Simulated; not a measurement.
# B8Os6Sc2, r2SCAN: a self-consistent calculation at fixed positions

Program: an electronic-structure code (development build), plane waves with its own PAW datasets. The cell is strained, with displaced atoms. It was generated, and needn't be a real material.

## Input

Lengths are in Å, energies in eV and positions fractional. Keys for the starting density, mixing and convergence are left out.

```yaml
crystal:
  lattice:
    - [3.017203, 0.000552, -0.001829]
    - [1.507498, -6.035503, -0.000581]
    - [0.006086, 0.000554, -10.051857]
  atoms:
    - { symbol: B, position: [0.707815, 0.699506, 0.747926] }
    - { symbol: B, position: [0.366849, 0.286289, 0.238348] }
    - { symbol: Os, position: [0.191662, 0.572313, 0.393788] }
    - { symbol: Os, position: [0.749963, 0.39471, 0.90934] }
    - { symbol: Os, position: [0.760732, 0.397258, 0.596757] }
    - { symbol: Os, position: [0.172561, 0.61846, 0.125814] }
    - { symbol: B, position: [0.387395, 0.274412, 0.7607] }
    - { symbol: B, position: [0.660383, 0.725249, 0.2607] }
    - { symbol: Sc, position: [0.568134, 0.990393, 0.013477] }
    - { symbol: Sc, position: [0.508953, 0.011136, 0.497481] }
    - { symbol: B, position: [0.169665, 0.700003, 0.886742] }
    - { symbol: B, position: [0.866812, 0.314561, 0.395781] }
    - { symbol: B, position: [0.819171, 0.305006, 0.093791] }
    - { symbol: B, position: [0.168084, 0.716279, 0.604817] }
    - { symbol: Os, position: [0.010938, 0.974992, 0.74668] }
    - { symbol: Os, position: [0.032751, 0.008352, 0.247854] }
kpoints:
  mp_grid: { grid: [6, 3, 2], shift: [0.5, 0.5, 0.5] }
magnetization:
  spin_polarized: false
scf:
  occupations: { method: fermi_dirac, width: 0.0215 }
  lower_state_search: "off"
hamiltonian:
  pseudopotentials: { kind: paw }
  xc: r2scan
basis:
  ecutwfc: 500
```

## Result

- Free energy: -73923.5329 eV per cell, -4620.2208 eV per atom (its zero depends on the PAW datasets)
- Energy extrapolated to zero smearing: -73923.5272 eV per cell
- Valence electrons: 142
- k-points at the start of the run: 18
- Spin: not polarised

Electrons near each atom are the smooth valence density's integral over a sphere (radii in Å: B 1.15, Os 1.40, Sc 1.40). The spheres may overlap, only waves up to 11 Å⁻¹ are summed, and the values aren't ionic charges.

| Atom | Electrons |
|---|---|
| B 1 | 2.96 |
| B 2 | 2.96 |
| Os 3 | 15.31 |
| Os 4 | 15.23 |
| Os 5 | 15.10 |
| Os 6 | 15.23 |
| B 7 | 2.97 |
| B 8 | 3.36 |
| Sc 9 | 9.75 |
| Sc 10 | 9.66 |
| B 11 | 2.89 |
| B 12 | 3.21 |
| B 13 | 3.17 |
| B 14 | 2.96 |
| Os 15 | 15.24 |
| Os 16 | 15.23 |

Long-wave Fourier components of the smooth valence density, as its integral over the cell times exp(-iG·r), in electrons:

| h k l | d, Å | Re | Im |
|---|---|---|---|
| 0 0 1 | 10.052 | -0.88 | -4.09 |
| 0 1 0 | 6.036 | -3.47 | 0.06 |
| 0 1 -1 | 5.175 | -8.69 | 0.23 |
| 0 1 1 | 5.174 | 12.9 | 3.40 |
| 0 0 2 | 5.026 | -2.26 | -2.50 |
| 0 1 -2 | 3.862 | -18.1 | -2.51 |
| 0 1 2 | 3.862 | -12.5 | -9.21 |
| 0 0 3 | 3.351 | -2.07 | 1.28 |
| 0 2 0 | 3.018 | 32.2 | 3.44 |
| 0 1 -3 | 2.930 | -15.1 | 1.38 |
| 0 1 3 | 2.929 | 16.3 | -5.34 |
| 1 0 0 | 2.927 | 13.6 | 2.64 |
| 1 1 0 | 2.927 | 18.9 | 4.87 |
| 0 2 -1 | 2.890 | 17.1 | 3.46 |

This state isn't known to be the ground state.
